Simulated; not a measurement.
# O2C5NH7, PBE: a self-consistent calculation at fixed positions

Program: an electronic-structure code (development build), plane waves with its own PAW datasets. The system is an isolated atom, molecule or cluster in a periodic box.

## Input

Lengths are in Å, energies in eV and positions fractional. Keys for the starting density, mixing and convergence are left out.

```yaml
crystal:
  lattice:
    - [14.434917, 0.0, 0.0]
    - [0.0, 12.735981, 0.0]
    - [0.0, 0.0, 15.430801]
  atoms:
    - { symbol: O, position: [0.520736697, 0.461359566, 0.684763156] }
    - { symbol: C, position: [0.48264914, 0.565347284, 0.662110226] }
    - { symbol: "N", position: [0.419062384, 0.5708814, 0.603663813] }
    - { symbol: C, position: [0.38256535, 0.480310648, 0.556190908] }
    - { symbol: C, position: [0.459393533, 0.437420057, 0.49770844] }
    - { symbol: C, position: [0.518527838, 0.406149729, 0.451619458] }
    - { symbol: O, position: [0.58789707, 0.368628766, 0.396703322] }
    - { symbol: C, position: [0.621785703, 0.455488499, 0.345842372] }
    - { symbol: H, position: [0.579235847, 0.458389771, 0.654105106] }
    - { symbol: H, position: [0.508045595, 0.631371234, 0.695748221] }
    - { symbol: H, position: [0.325242523, 0.505738593, 0.520012555] }
    - { symbol: H, position: [0.362943169, 0.422001695, 0.601832203] }
    - { symbol: H, position: [0.566385967, 0.483788763, 0.307278845] }
    - { symbol: H, position: [0.646189191, 0.515454316, 0.387374101] }
    - { symbol: H, position: [0.674757477, 0.429844601, 0.304251779] }
kpoints:
  mp_grid: { grid: [1, 1, 1], shift: [0.0, 0.0, 0.0] }
magnetization:
  spin_polarized: false
scf:
  occupations: { method: gaussian, width: 0.0375 }
  lower_state_search: "off"
hamiltonian:
  pseudopotentials: { kind: paw }
  xc: pbe
basis:
  ecutwfc: 420
```

## Result

- Free energy: -2879.7675 eV per cell, -191.9845 eV per atom (its zero depends on the PAW datasets)
- Energy extrapolated to zero smearing: -2879.7675 eV per cell
- Valence electrons: 44
- k-points at the start of the run: 1
- Spin: not polarised

Electrons near each atom are the smooth valence density's integral over a sphere (radii in Å: O 0.95, C 1.06, N 1.02, H 0.66). The spheres may overlap, only waves up to 11 Å⁻¹ are summed, and the values aren't ionic charges.

| Atom | Electrons |
|---|---|
| O 1 | 5.89 |
| C 2 | 4.79 |
| N 3 | 5.37 |
| C 4 | 4.74 |
| C 5 | 4.61 |
| C 6 | 4.79 |
| O 7 | 5.90 |
| C 8 | 4.82 |
| H 9 | 1.04 |
| H 10 | 0.91 |
| H 11 | 0.93 |
| H 12 | 0.91 |
| H 13 | 0.92 |
| H 14 | 0.93 |
| H 15 | 0.93 |

Long-wave Fourier components of the smooth valence density, as its integral over the cell times exp(-iG·r), in electrons:

| h k l | d, Å | Re | Im |
|---|---|---|---|
| 0 0 1 | 15.431 | -30.7 | 5.06 |
| 1 0 0 | 14.435 | -37.4 | 1.42 |
| 0 1 0 | 12.736 | -38.2 | -7.74 |
| 1 0 1 | 10.541 | 33.8 | -5.02 |
| 1 0 -1 | 10.541 | 17.9 | 7.05 |
| 0 1 1 | 9.822 | 20.6 | 0.95 |
| 0 1 -1 | 9.822 | 32.2 | 11.8 |
| 1 1 0 | 9.550 | 36.4 | 5.85 |
| 1 -1 0 | 9.550 | 28.2 | -7.00 |
| 1 1 1 | 8.121 | -26.7 | -2.41 |
| 1 1 -1 | 8.121 | -22.9 | -11.6 |
| 1 -1 1 | 8.121 | -31.1 | 11.7 |
| 1 -1 -1 | 8.121 | -7.90 | -3.88 |
| 0 0 2 | 7.715 | 4.37 | -3.57 |

This state isn't known to be the ground state.
